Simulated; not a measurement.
# Y4Sb8, a composed functional: a self-consistent calculation at fixed positions

Program: an electronic-structure code (development build), plane waves with its own PAW datasets. The cell is a known structure type with other elements put in, then strained and with its atoms displaced. It was generated, and needn't be a real material.

## Input

Lengths are in Å, energies in eV and positions fractional. Keys for the starting density, mixing and convergence are left out.

```yaml
crystal:
  lattice:
    - [6.795128, 0.006087, 0.039275]
    - [0.006581, 7.219166, -0.056635]
    - [-0.935288, -0.054378, 6.903574]
  atoms:
    - { symbol: "Y", position: [0.217353, 0.432855, 0.327778] }
    - { symbol: "Y", position: [0.827171, 0.95543, 0.176297] }
    - { symbol: "Y", position: [0.786103, 0.571843, 0.74063] }
    - { symbol: "Y", position: [0.198441, 0.058904, 0.778244] }
    - { symbol: Sb, position: [0.400713, 0.085583, 0.194276] }
    - { symbol: Sb, position: [0.609163, 0.614069, 0.284634] }
    - { symbol: Sb, position: [0.570931, 0.872471, 0.799319] }
    - { symbol: Sb, position: [0.39463, 0.349764, 0.7385] }
    - { symbol: Sb, position: [0.913739, 0.249829, 0.006146] }
    - { symbol: Sb, position: [0.046516, 0.741861, 0.470568] }
    - { symbol: Sb, position: [0.118931, 0.682647, 0.050341] }
    - { symbol: Sb, position: [0.916704, 0.243964, 0.492209] }
kpoints:
  mp_grid: { grid: [3, 3, 3], shift: [0.0, 0.0, 0.0] }
magnetization:
  spin_polarized: false
scf:
  occupations: { method: fermi_dirac }
  lower_state_search: "off"
hamiltonian:
  pseudopotentials: { kind: paw }
  xc: { exchange: r2scan, correlation: pbesol }
basis:
  ecutwfc: 500
```

## Result

- Free energy: -67534.5035 eV per cell, -5627.8753 eV per atom (its zero depends on the PAW datasets)
- Energy extrapolated to zero smearing: -67534.3718 eV per cell
- Valence electrons: 164
- k-points at the start of the run: 14
- Spin: not polarised

Electrons near each atom are the smooth valence density's integral over a sphere (radii in Å: Y 1.40, Sb 1.40). The spheres may overlap, only waves up to 11 Å⁻¹ are summed, and the values aren't ionic charges.

| Atom | Electrons |
|---|---|
| Y 1 | 9.17 |
| Y 2 | 9.17 |
| Y 3 | 9.00 |
| Y 4 | 9.16 |
| Sb 5 | 13.06 |
| Sb 6 | 13.02 |
| Sb 7 | 13.23 |
| Sb 8 | 13.24 |
| Sb 9 | 13.34 |
| Sb 10 | 13.31 |
| Sb 11 | 13.24 |
| Sb 12 | 13.24 |

Long-wave Fourier components of the smooth valence density, as its integral over the cell times exp(-iG·r), in electrons:

| h k l | d, Å | Re | Im |
|---|---|---|---|
| 0 1 0 | 7.218 | -1.99 | -1.13 |
| 0 0 1 | 6.908 | 5.24 | -5.35 |
| 1 0 0 | 6.739 | 12.9 | -1.76 |
| 1 0 -1 | 5.167 | -5.62 | 7.08 |
| 0 1 -1 | 5.030 | 6.23 | -1.52 |
| 0 1 1 | 4.952 | 19.1 | 1.35 |
| 1 -1 0 | 4.927 | 2.12 | 2.14 |
| 1 1 0 | 4.925 | -10.8 | -2.31 |
| 1 0 1 | 4.541 | -5.79 | -8.68 |
| 1 1 -1 | 4.225 | -13.6 | 5.11 |
| 1 -1 -1 | 4.179 | -14.7 | -1.12 |
| 1 -1 1 | 3.862 | -5.68 | 9.09 |
| 1 1 1 | 3.826 | 4.86 | -7.12 |
| 0 2 0 | 3.609 | -16.6 | -9.81 |

This state isn't known to be the ground state.
